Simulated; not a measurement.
# Ni2As4, r2SCAN: a self-consistent calculation at fixed positions

Program: an electronic-structure code (development build), plane waves with its own PAW datasets. The cell is a known structure type with other elements put in, then strained and with its atoms displaced. It was generated, and needn't be a real material.

## Input

Lengths are in Å, energies in eV and positions fractional. Keys for the starting density, mixing and convergence are left out.

```yaml
crystal:
  lattice:
    - [5.185801, -0.066678, 0.020637]
    - [-0.077148, 5.991812, 0.019518]
    - [0.011806, 0.00965, 2.966886]
  atoms:
    - { symbol: Ni, position: [0.95388, 0.04491, 0.918009] }
    - { symbol: Ni, position: [0.531201, 0.504742, 0.536449] }
    - { symbol: As, position: [0.154047, 0.354297, 0.089542] }
    - { symbol: As, position: [0.790887, 0.620385, 0.978286] }
    - { symbol: As, position: [0.638318, 0.108682, 0.497491] }
    - { symbol: As, position: [0.365669, 0.861167, 0.533423] }
kpoints:
  mp_grid: { grid: [4, 3, 6], shift: [0.5, 0.0, 0.5] }
magnetization:
  spin_polarized: false
scf:
  occupations: { method: fermi_dirac }
  lower_state_search: "off"
hamiltonian:
  pseudopotentials: { kind: paw }
  xc: r2scan
basis:
  ecutwfc: 500
```

## Result

- Free energy: -31146.7333 eV per cell, -5191.1222 eV per atom (its zero depends on the PAW datasets)
- Energy extrapolated to zero smearing: -31146.6789 eV per cell
- Valence electrons: 96
- k-points at the start of the run: 36
- Spin: not polarised

Electrons near each atom are the smooth valence density's integral over a sphere (radii in Å: Ni 1.38, As 1.40). The spheres may overlap, only waves up to 11 Å⁻¹ are summed, and the values aren't ionic charges.

| Atom | Electrons |
|---|---|
| Ni 1 | 18.12 |
| Ni 2 | 18.46 |
| As 3 | 14.23 |
| As 4 | 14.61 |
| As 5 | 14.86 |
| As 6 | 14.54 |

Long-wave Fourier components of the smooth valence density, as the integral over the cell of the density times exp(-iG·r), in electrons:

| h k l | d, Å | Re | Im |
|---|---|---|---|
| 0 1 0 | 5.990 | 0.44 | -3.76 |
| 1 0 0 | 5.184 | -6.60 | 9.89 |
| 1 -1 0 | 3.971 | 13.8 | 9.08 |
| 1 1 0 | 3.871 | 9.96 | -8.66 |
| 0 2 0 | 2.995 | 23.3 | -8.42 |
| 0 0 1 | 2.967 | -2.84 | 7.76 |
| 0 1 1 | 2.666 | -5.90 | 1.86 |
| 0 1 -1 | 2.652 | 3.38 | -10.8 |
| 1 -2 0 | 2.623 | -35.3 | 13.9 |
| 2 0 0 | 2.592 | 8.45 | -1.88 |
| 1 0 1 | 2.584 | 34.9 | 2.36 |
| 1 0 -1 | 2.566 | 46.7 | 3.21 |
| 1 2 0 | 2.565 | 27.7 | 7.22 |
| 2 -1 0 | 2.402 | 22.9 | 16.8 |

This state isn't known to be the ground state. Spin polarisation was switched off, and a magnetic state may lie much lower.
